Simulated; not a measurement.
# SrTiO3, PBE0: a self-consistent calculation at fixed positions

Program: an electronic-structure code (development build), plane waves with its own PAW datasets. The cell is strained, with displaced atoms. It was generated, and needn't be a real material.

## Input

Lengths are in Å, energies in eV and positions fractional. Keys for the starting density, mixing and convergence are left out.

```yaml
crystal:
  lattice:
    - [3.847457, 0.024848, -0.037446]
    - [0.024848, 3.76631, -0.096533]
    - [-0.037446, -0.096533, 3.981299]
  atoms:
    - { symbol: Sr, position: [0.981285, 0.992174, 0.003214], spin: 0.0 }
    - { symbol: Ti, position: [0.499728, 0.486752, 0.498903], spin: 1.0 }
    - { symbol: O, position: [0.995316, 0.50312, 0.491488], spin: 0.0 }
    - { symbol: O, position: [0.503521, 0.001199, 0.494967], spin: 0.0 }
    - { symbol: O, position: [0.498175, 0.506798, 0.000959], spin: 0.0 }
kpoints:
  mp_grid: { grid: [3, 3, 3], shift: [0, 0, 0] }
magnetization:
  spin_polarized: true
scf:
  occupations: { method: fermi_dirac }
hamiltonian:
  pseudopotentials: { kind: paw }
  xc: pbe0
basis:
  ecutwfc: 420
```

## Result

The hybrid ran on the mesh above. Its free energy and density were then corrected to a 5×5×5 mesh, by adding the change that a PBE run showed between the two meshes.

- Free energy: -7756.3529 eV per cell, -1551.2706 eV per atom (its zero depends on the PAW datasets)
- Valence electrons: 40
- k-points at the start of the run: 14
- Spin: collinear, with every site's spin moment under 0.01 μB

Electrons near each atom are the smooth valence density's integral over a sphere (radii in Å: Sr 1.40, Ti 1.40, O 0.95). The spheres may overlap, only waves up to 11 Å⁻¹ are summed, and the values aren't ionic charges.

| Atom | Electrons |
|---|---|
| Sr 1 | 8.07 |
| Ti 2 | 12.24 |
| O 3 | 5.81 |
| O 4 | 5.84 |
| O 5 | 5.78 |

Long-wave Fourier components of the smooth valence density, as its integral over the cell times exp(-iG·r), in electrons:

| h k l | d, Å | Re | Im |
|---|---|---|---|
| 0 0 1 | 3.977 | -7.59 | -0.66 |
| 1 0 0 | 3.847 | -7.60 | 0.90 |
| 0 1 0 | 3.763 | -7.50 | -0.13 |
| 0 1 -1 | 2.804 | 6.57 | 0.84 |
| 1 0 -1 | 2.791 | 6.52 | 0.34 |
| 1 0 1 | 2.740 | 6.42 | 0.12 |
| 1 1 0 | 2.707 | 6.25 | 1.19 |
| 1 -1 0 | 2.673 | 6.20 | -0.18 |
| 0 1 1 | 2.668 | 6.20 | 0.95 |
| 1 1 -1 | 2.290 | 8.43 | -0.34 |
| 1 -1 1 | 2.242 | 8.18 | 1.16 |
| 1 -1 -1 | 2.196 | 7.92 | 0.76 |
| 1 1 1 | 2.188 | 7.86 | 0.01 |
| 0 0 2 | 1.988 | 16.1 | 0.46 |

This state isn't known to be the ground state. A hybrid can settle in a wrong state on a partly filled d or f shell, so these values are doubtful.
